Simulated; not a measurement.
# Mn2Fe4O8, RPBE: a self-consistent calculation at fixed positions

Program: an electronic-structure code (development build), plane waves with its own PAW datasets. The cell is strained, with displaced atoms. It was generated, and needn't be a real material.

## Input

Lengths are in Å, energies in eV and positions fractional. Keys for the starting density, mixing and convergence are left out.

```yaml
crystal:
  lattice:
    - [0.045625, 4.381988, 4.202021]
    - [4.253152, 0.050332, 4.197314]
    - [4.283654, 4.407783, 0.01983]
  atoms:
    - { symbol: Mn, position: [0.992525, 0.995535, 0.015926] }
    - { symbol: Mn, position: [0.280733, 0.232774, 0.254746] }
    - { symbol: Fe, position: [0.60612, 0.633423, 0.628355] }
    - { symbol: Fe, position: [0.120914, 0.633281, 0.622166] }
    - { symbol: Fe, position: [0.611217, 0.619126, 0.133315] }
    - { symbol: Fe, position: [0.62322, 0.123081, 0.622307] }
    - { symbol: O, position: [0.379346, 0.372689, 0.374575] }
    - { symbol: O, position: [0.3844, 0.869678, 0.846412] }
    - { symbol: O, position: [0.372216, 0.36845, 0.872489] }
    - { symbol: O, position: [0.898544, 0.332039, 0.891168] }
    - { symbol: O, position: [0.897503, 0.375746, 0.354957] }
    - { symbol: O, position: [0.885585, 0.885439, 0.87756] }
    - { symbol: O, position: [0.378827, 0.85885, 0.386951] }
    - { symbol: O, position: [0.865778, 0.884909, 0.359427] }
kpoints:
  mp_grid: { grid: [4, 4, 4], shift: [0.5, 0.5, 0.5] }
magnetization:
  spin_polarized: false
scf:
  occupations: { method: fermi_dirac }
  lower_state_search: "off"
hamiltonian:
  pseudopotentials: { kind: paw }
  xc: rpbe
basis:
  ecutwfc: 420
```

## Result

- Free energy: -30292.7127 eV per cell, -2163.7652 eV per atom (its zero depends on the PAW datasets)
- Energy extrapolated to zero smearing: -30292.3269 eV per cell
- Valence electrons: 142
- k-points at the start of the run: 32
- Spin: not polarised

Electrons near each atom are the smooth valence density's integral over a sphere (radii in Å: Mn 1.40, Fe 1.40, O 0.95). The spheres may overlap, only waves up to 11 Å⁻¹ are summed, and the values aren't ionic charges.

| Atom | Electrons |
|---|---|
| Mn 1 | 16.60 |
| Mn 2 | 15.53 |
| Fe 3 | 15.69 |
| Fe 4 | 15.48 |
| Fe 5 | 15.47 |
| Fe 6 | 15.51 |
| O 7 | 5.68 |
| O 8 | 5.64 |
| O 9 | 5.60 |
| O 10 | 5.70 |
| O 11 | 5.58 |
| O 12 | 5.63 |
| O 13 | 5.67 |
| O 14 | 5.71 |

Long-wave Fourier components of the smooth valence density, as the integral over the cell of the density times exp(-iG·r), in electrons:

| h k l | d, Å | Re | Im |
|---|---|---|---|
| 1 1 1 | 4.970 | -3.55 | -6.39 |
| 0 0 1 | 4.939 | -7.66 | 4.65 |
| 1 0 0 | 4.901 | -10.3 | 4.85 |
| 0 1 0 | 4.894 | -3.39 | 6.87 |
| 1 0 1 | 4.369 | 4.83 | 1.97 |
| 0 1 1 | 4.245 | -1.53 | -1.81 |
| 1 1 0 | 4.190 | 3.13 | 2.08 |
| 1 1 2 | 3.072 | 20.5 | -1.75 |
| 2 1 1 | 3.033 | 20.2 | -0.70 |
| 1 -1 0 | 3.018 | 20.4 | 2.47 |
| 0 1 -1 | 3.015 | 20.8 | -2.64 |
| 1 2 1 | 2.987 | 20.7 | 0.56 |
| 1 0 -1 | 2.977 | 20.4 | 1.78 |
| 2 1 2 | 2.635 | 23.9 | -23.8 |

This state isn't known to be the ground state. Spin polarisation was switched off, and a magnetic state may lie much lower.
